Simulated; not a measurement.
# Ti16S16, a composed functional: a self-consistent calculation at fixed positions

Program: an electronic-structure code (development build), plane waves with its own PAW datasets. The cell is a slab in vacuum. It was generated, and needn't be a real material.

## Input

Lengths are in Å, energies in eV and positions fractional. Keys for the starting density, mixing and convergence are left out.

```yaml
crystal:
  lattice:
    - [6.03064, 0.0, 0.0]
    - [0.012525, -3.584568, 0.0]
    - [0.0, 0.0, 41.08403839]
  atoms:
    - { symbol: Ti, position: [0.985967, 0.786716, 0.23200289] }
    - { symbol: Ti, position: [0.939891, 0.23231, 0.30958173] }
    - { symbol: Ti, position: [0.982487, 0.634032, 0.38352726] }
    - { symbol: Ti, position: [0.002862, 0.231568, 0.45842863] }
    - { symbol: Ti, position: [0.990417, 0.755101, 0.53839754] }
    - { symbol: Ti, position: [0.980396, 0.27021, 0.618357] }
    - { symbol: Ti, position: [0.945041, 0.837152, 0.69255401] }
    - { symbol: Ti, position: [0.016091, 0.242272, 0.76729182] }
    - { symbol: Ti, position: [0.496316, 0.739926, 0.23171831] }
    - { symbol: Ti, position: [0.495806, 0.228021, 0.30875258] }
    - { symbol: Ti, position: [0.480202, 0.642981, 0.39199744] }
    - { symbol: Ti, position: [0.440469, 0.218212, 0.46180289] }
    - { symbol: Ti, position: [0.502036, 0.788482, 0.53891091] }
    - { symbol: Ti, position: [0.46189, 0.339441, 0.61609078] }
    - { symbol: Ti, position: [0.464947, 0.766423, 0.69717059] }
    - { symbol: Ti, position: [0.548388, 0.269815, 0.76388352] }
    - { symbol: S, position: [0.20532, 0.272334, 0.26586847] }
    - { symbol: S, position: [0.255017, 0.701031, 0.34377444] }
    - { symbol: S, position: [0.241023, 0.309109, 0.41360542] }
    - { symbol: S, position: [0.282946, 0.717961, 0.48637482] }
    - { symbol: S, position: [0.285061, 0.327069, 0.56319165] }
    - { symbol: S, position: [0.251198, 0.684811, 0.64217541] }
    - { symbol: S, position: [0.235412, 0.276147, 0.71556219] }
    - { symbol: S, position: [0.247221, 0.779786, 0.793107] }
    - { symbol: S, position: [0.699353, 0.314032, 0.206893] }
    - { symbol: S, position: [0.74565, 0.749854, 0.28623887] }
    - { symbol: S, position: [0.723904, 0.236872, 0.3642356] }
    - { symbol: S, position: [0.744923, 0.805291, 0.43949434] }
    - { symbol: S, position: [0.755582, 0.303614, 0.5107917] }
    - { symbol: S, position: [0.699033, 0.724717, 0.5934258] }
    - { symbol: S, position: [0.742215, 0.302289, 0.65918006] }
    - { symbol: S, position: [0.713483, 0.845009, 0.74263953] }
kpoints:
  mp_grid: { grid: [3, 5, 1], shift: [0.0, 0.5, 0.0] }
magnetization:
  spin_polarized: false
scf:
  occupations: { method: fermi_dirac }
  lower_state_search: "off"
hamiltonian:
  pseudopotentials: { kind: paw }
  xc: { exchange: { pbe: 0.6, rpw86: 0.4 }, correlation: lyp }
efield:
  axis: 3
  dipole_correction: true
basis:
  ecutwfc: 420
```

## Result

- Free energy: -54713.6870 eV per cell, -1709.8027 eV per atom (its zero depends on the PAW datasets)
- Energy extrapolated to zero smearing: -54713.0757 eV per cell
- Valence electrons: 288
- k-points at the start of the run: 8
- Spin: not polarised

Electrons near each atom are the smooth valence density's integral over a sphere (radii in Å: Ti 1.40, S 1.32). The spheres may overlap, only waves up to 11 Å⁻¹ are summed, and the values aren't ionic charges.

| Atom | Electrons |
|---|---|
| Ti 1 | 10.69 |
| Ti 2 | 11.12 |
| Ti 3 | 11.20 |
| Ti 4 | 11.07 |
| Ti 5 | 10.78 |
| Ti 6 | 11.06 |
| Ti 7 | 10.88 |
| Ti 8 | 10.84 |
| Ti 9 | 10.88 |
| Ti 10 | 10.92 |
| Ti 11 | 11.37 |
| Ti 12 | 11.34 |
| Ti 13 | 11.03 |
| Ti 14 | 11.56 |
| Ti 15 | 11.04 |
| Ti 16 | 11.26 |
| S 17 | 5.50 |
| S 18 | 5.53 |
| S 19 | 5.93 |
| S 20 | 5.70 |
| S 21 | 5.59 |
| S 22 | 5.72 |
| S 23 | 5.61 |
| S 24 | 5.33 |
| S 25 | 5.46 |
| S 26 | 5.67 |
| S 27 | 5.63 |
| S 28 | 5.55 |
| S 29 | 5.51 |
| S 30 | 5.60 |
| S 31 | 5.64 |
| S 32 | 5.92 |

Long-wave Fourier components of the smooth valence density, as its integral over the cell times exp(-iG·r), in electrons:

| h k l | d, Å | Re | Im |
|---|---|---|---|
| 0 0 1 | 41.084 | -142 | 1.10 |
| 0 0 2 | 20.542 | -48.2 | 1.04 |
| 0 0 3 | 13.695 | 26.2 | -4.97 |
| 0 0 4 | 10.271 | 37.3 | 4.91 |
| 0 0 5 | 8.217 | 6.17 | -1.04 |
| 0 0 6 | 6.847 | -26.8 | 1.01 |
| 1 0 0 | 6.031 | -5.34 | 2.69 |
| 1 0 1 | 5.967 | 10.1 | 1.74 |
| 1 0 -1 | 5.967 | -3.63 | 3.75 |
| 0 0 7 | 5.869 | -15.3 | -3.90 |
| 1 0 2 | 5.786 | 3.27 | -5.96 |
| 1 0 -2 | 5.786 | -5.42 | -12.1 |
| 1 0 3 | 5.519 | -4.57 | 3.86 |
| 1 0 -3 | 5.519 | 8.55 | 6.08 |

This state isn't known to be the ground state.
